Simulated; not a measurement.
# F6AgSn, r2SCAN: a self-consistent calculation at fixed positions

Program: an electronic-structure code (development build), plane waves with its own PAW datasets. The cell is a slab in vacuum. It was generated, and needn't be a real material.

## Input

Lengths are in Å, energies in eV and positions fractional. Keys for the starting density, mixing and convergence are left out.

```yaml
crystal:
  lattice:
    - [5.308797, 0.0, 0.0]
    - [-2.604596, 4.633117, 0.0]
    - [0.0, 0.0, 20.74446284]
  atoms:
    - { symbol: F, position: [0.069231, 0.360286, 0.5256122] }
    - { symbol: F, position: [0.709716, 0.933676, 0.41133284] }
    - { symbol: F, position: [0.410193, 0.958527, 0.5227321] }
    - { symbol: F, position: [0.383086, 0.345627, 0.41436989] }
    - { symbol: F, position: [0.695454, 0.633763, 0.52643896] }
    - { symbol: F, position: [0.103855, 0.669785, 0.4097479] }
    - { symbol: Ag, position: [0.751607, 0.349458, 0.5902521] }
    - { symbol: Sn, position: [0.389813, 0.646246, 0.46699756] }
kpoints:
  mp_grid: { grid: [4, 4, 1], shift: [0.5, 0.0, 0.0] }
magnetization:
  spin_polarized: false
scf:
  occupations: { method: fermi_dirac, width: 0.1161 }
  lower_state_search: "off"
hamiltonian:
  pseudopotentials: { kind: paw }
  xc: r2scan
efield:
  axis: 3
  dipole_correction: true
  amplitude: 0.078
basis:
  ecutwfc: 500
```

## Result

- Free energy: -18497.2328 eV per cell, -2312.1541 eV per atom (its zero depends on the PAW datasets)
- Energy extrapolated to zero smearing: -18497.0605 eV per cell
- Valence electrons: 75
- k-points at the start of the run: 8
- Spin: not polarised

Electrons near each atom are the smooth valence density's integral over a sphere (radii in Å: F 0.96, Ag 1.40, Sn 1.40). The spheres may overlap, only waves up to 11 Å⁻¹ are summed, and the values aren't ionic charges.

| Atom | Electrons |
|---|---|
| F 1 | 6.73 |
| F 2 | 6.60 |
| F 3 | 6.73 |
| F 4 | 6.65 |
| F 5 | 6.72 |
| F 6 | 6.61 |
| Ag 7 | 17.80 |
| Sn 8 | 12.72 |

Long-wave Fourier components of the smooth valence density, as its integral over the cell times exp(-iG·r), in electrons:

| h k l | d, Å | Re | Im |
|---|---|---|---|
| 0 0 1 | 20.744 | -67.8 | -0.69 |
| 0 0 2 | 10.372 | 48.6 | 1.05 |
| 0 0 3 | 6.915 | -23.8 | -0.73 |
| 0 0 4 | 5.186 | 1.16 | -0.50 |
| 0 1 0 | 4.633 | -18.4 | -0.03 |
| 1 0 0 | 4.628 | -10.8 | 6.92 |
| 1 -1 0 | 4.585 | -13.5 | 5.35 |
| 0 1 1 | 4.522 | 26.3 | -4.87 |
| 0 1 -1 | 4.522 | 6.73 | 2.45 |
| 1 0 1 | 4.517 | -0.28 | -2.81 |
| 1 0 -1 | 4.517 | 21.1 | -6.90 |
| 1 -1 1 | 4.477 | 19.3 | -13.5 |
| 1 -1 -1 | 4.477 | 3.85 | 1.32 |
| 0 1 2 | 4.230 | -28.0 | 10.2 |

This state isn't known to be the ground state.
